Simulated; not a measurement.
# Si2Er2C, PBE: a self-consistent calculation at fixed positions

Program: an electronic-structure code (development build), plane waves with its own PAW datasets. The cell is a known structure type with other elements put in, then strained and with its atoms displaced. It was generated, and needn't be a real material.

## Input

Lengths are in Å, energies in eV and positions fractional. Keys for the starting density, mixing and convergence are left out.

```yaml
crystal:
  lattice:
    - [0.045607, 0.009711, 3.905848]
    - [4.202322, -2.75487, 1.99449]
    - [4.208883, 2.83267, -1.897512]
  atoms:
    - { symbol: Si, position: [0.801153, 0.700238, 0.311666] }
    - { symbol: Si, position: [0.202214, 0.299411, 0.690591] }
    - { symbol: Er, position: [0.534103, 0.690708, 0.735228] }
    - { symbol: Er, position: [0.558037, 0.239589, 0.317837] }
    - { symbol: C, position: [0.998633, 0.004808, 0.038958] }
kpoints:
  mp_grid: { grid: [6, 4, 4], shift: [0.0, 0.5, 0.5] }
magnetization:
  spin_polarized: false
scf:
  occupations: { method: fermi_dirac }
  lower_state_search: "off"
hamiltonian:
  pseudopotentials: { kind: paw }
  xc: pbe
basis:
  ecutwfc: 420
```

## Result

- Free energy: -25692.9050 eV per cell, -5138.5810 eV per atom (its zero depends on the PAW datasets)
- Energy extrapolated to zero smearing: -25692.3781 eV per cell
- Valence electrons: 56
- k-points at the start of the run: 48
- Spin: not polarised

Electrons near each atom are the smooth valence density's integral over a sphere (radii in Å: Si 1.40, Er 1.40, C 1.06). The spheres may overlap, only waves up to 11 Å⁻¹ are summed, and the values aren't ionic charges.

| Atom | Electrons |
|---|---|
| Si 1 | 3.55 |
| Si 2 | 3.56 |
| Er 3 | 20.10 |
| Er 4 | 20.11 |
| C 5 | 3.20 |

Long-wave Fourier components of the smooth valence density, as its integral over the cell times exp(-iG·r), in electrons:

| h k l | d, Å | Re | Im |
|---|---|---|---|
| 0 0 1 | 4.699 | -7.94 | 0.78 |
| 0 1 0 | 4.620 | -3.69 | -1.32 |
| 0 1 1 | 4.204 | -24.5 | -2.52 |
| 1 1 0 | 3.573 | 6.68 | -0.57 |
| 1 0 -1 | 3.511 | 5.21 | -0.04 |
| 1 0 0 | 3.209 | -25.6 | 8.66 |
| 1 1 -1 | 3.196 | -26.6 | -2.35 |
| 0 1 -1 | 2.798 | 26.4 | 10.9 |
| 1 1 1 | 2.588 | 24.8 | -5.91 |
| 1 2 0 | 2.554 | 26.0 | 3.45 |
| 1 0 -2 | 2.534 | 25.3 | 1.86 |
| 0 1 2 | 2.525 | 16.8 | -2.64 |
| 1 -1 -1 | 2.515 | 24.7 | -7.58 |
| 0 2 1 | 2.488 | 14.4 | 3.15 |

This state isn't known to be the ground state.
